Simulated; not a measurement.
# HfLi2F6, PBE: a self-consistent calculation at fixed positions

Program: an electronic-structure code (development build), plane waves with its own PAW datasets. The cell matches entry 4331655 of the Crystallography Open Database, at 0.983 times its volume per atom.

## Input

Lengths are in Å, energies in eV and positions fractional. Keys for the starting density, mixing and convergence are left out.

```yaml
crystal:
  lattice:
    - [2.473111, 4.28355, 0.0]
    - [-2.473111, 4.28355, 0.0]
    - [0.0, 0.0, 4.618217]
  atoms:
    - { symbol: Hf, position: [0.0, 0.0, 0.0] }
    - { symbol: Li, position: [0.3333, 0.3334, 0.5] }
    - { symbol: Li, position: [0.6667, 0.6666, 0.5] }
    - { symbol: F, position: [0.0, 0.3278, 0.2554] }
    - { symbol: F, position: [0.6722, 0.0, 0.2554] }
    - { symbol: F, position: [0.3278, 0.6722, 0.2554] }
    - { symbol: F, position: [0.6722, 0.3278, 0.7446] }
    - { symbol: F, position: [0.3278, 0.0, 0.7446] }
    - { symbol: F, position: [0.0, 0.6722, 0.7446] }
kpoints:
  mp_grid: { grid: [4, 4, 4], shift: [0.0, 0.0, 0.5] }
magnetization:
  spin_polarized: false
scf:
  occupations: { method: cold, width: 0.0413 }
  lower_state_search: "off"
hamiltonian:
  pseudopotentials: { kind: paw }
  xc: pbe
basis:
  ecutwfc: 420
```

## Result

- Free energy: -20995.1569 eV per cell, -2332.7952 eV per atom (its zero depends on the PAW datasets)
- Energy extrapolated to zero smearing: -20995.1569 eV per cell
- Valence electrons: 74
- k-points at the start of the run: 20
- Spin: not polarised

Electrons near each atom are the smooth valence density's integral over a sphere (radii in Å: Hf 1.40, Li 1.40, F 0.96). The spheres may overlap, only waves up to 11 Å⁻¹ are summed, and the values aren't ionic charges.

| Atom | Electrons |
|---|---|
| Hf 1 | 24.50 |
| Li 2 | 3.52 |
| Li 3 | 3.52 |
| F 4 | 6.77 |
| F 5 | 6.77 |
| F 6 | 6.77 |
| F 7 | 6.77 |
| F 8 | 6.77 |
| F 9 | 6.77 |

Long-wave Fourier components of the smooth valence density, as its integral over the cell times exp(-iG·r), in electrons:

| h k l | d, Å | Re | Im |
|---|---|---|---|
| 0 0 1 | 4.618 | 15.3 | 0.00 |
| 0 1 0 | 4.284 | 19.1 | 0.00 |
| 1 0 0 | 4.284 | 19.1 | 0.00 |
| 1 1 0 | 4.284 | 19.1 | 0.00 |
| 0 1 1 | 3.141 | 19.6 | 0.00 |
| 0 1 -1 | 3.141 | 19.6 | 0.00 |
| 1 0 1 | 3.141 | 19.6 | 0.00 |
| 1 0 -1 | 3.141 | 19.6 | 0.00 |
| 1 1 1 | 3.141 | 19.6 | 0.00 |
| 1 1 -1 | 3.141 | 19.6 | 0.00 |
| 1 2 0 | 2.473 | 3.87 | 0.00 |
| 1 -1 0 | 2.473 | 3.87 | 0.00 |
| 2 1 0 | 2.473 | 3.87 | 0.00 |
| 0 0 2 | 2.309 | -10.2 | 0.00 |

This state isn't known to be the ground state.
